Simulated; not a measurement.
# Co2, PBE: a self-consistent calculation at fixed positions

Program: an electronic-structure code (development build), plane waves with its own PAW datasets. The cell is a known structure type with other elements put in, at an estimated volume. It was generated, and needn't be a real material.

## Input

Lengths are in Å, energies in eV and positions fractional. Keys for the starting density, mixing and convergence are left out.

```yaml
crystal:
  lattice:
    - [2.42006005, 0.0, 0.0]
    - [0.0, 2.42006005, 0.0]
    - [0.0, 0.0, 3.42248175]
  atoms:
    - { symbol: Co, position: [0.0, 0.0, 0.0], spin: 2.93, spin_axis: [0.0, 0.0, 1.0] }
    - { symbol: Co, position: [0.5, 0.5, 0.5], spin: 2.93, spin_axis: [0.99497, 0.0, 0.10013] }
kpoints:
  mp_grid: { grid: [7, 7, 5], shift: [0.5, 0.5, 0.5] }
magnetization:
  noncollinear: true
  spin_orbit: false
scf:
  occupations: { method: fermi_dirac }
hamiltonian:
  pseudopotentials: { kind: paw }
  xc: pbe
basis:
  ecutwfc: 420
```

## Result

The moments were held by a constraint that the input above leaves out: spin_locking {"lock_directions": true}.

- Free energy: -10251.9376 eV per cell, -5125.9688 eV per atom (its zero depends on the PAW datasets)
- Energy extrapolated to zero smearing: -10251.8564 eV per cell
- Valence electrons: 34
- k-points at the start of the run: 30
- Spin: spinor wavefunctions, with every site's spin moment under 0.01 μB

Electrons near each atom are the smooth valence density's integral over a sphere (radii in Å: Co 1.39). The spheres may overlap, only waves up to 11 Å⁻¹ are summed, and the values aren't ionic charges.

| Atom | Electrons |
|---|---|
| Co 1 | 17.30 |
| Co 2 | 17.30 |

Long-wave Fourier components of the smooth valence density, as its integral over the cell times exp(-iG·r), in electrons:

| h k l | d, Å | Re | Im |
|---|---|---|---|
| 0 1 1 | 1.976 | 18.8 | 0.00 |
| 0 1 -1 | 1.976 | 18.8 | 0.00 |
| 1 0 1 | 1.976 | 18.8 | 0.00 |
| 1 0 -1 | 1.976 | 18.8 | 0.00 |
| 0 0 2 | 1.711 | 16.4 | 0.00 |
| 1 1 0 | 1.711 | 16.4 | 0.00 |
| 1 -1 0 | 1.711 | 16.4 | 0.00 |
| 1 1 2 | 1.210 | 10.3 | 0.00 |
| 1 1 -2 | 1.210 | 10.3 | 0.00 |
| 1 -1 2 | 1.210 | 10.3 | 0.00 |
| 1 -1 -2 | 1.210 | 10.3 | 0.00 |
| 0 2 0 | 1.210 | 10.3 | 0.00 |
| 2 0 0 | 1.210 | 10.3 | 0.00 |
| 0 1 3 | 1.032 | 7.49 | 0.00 |
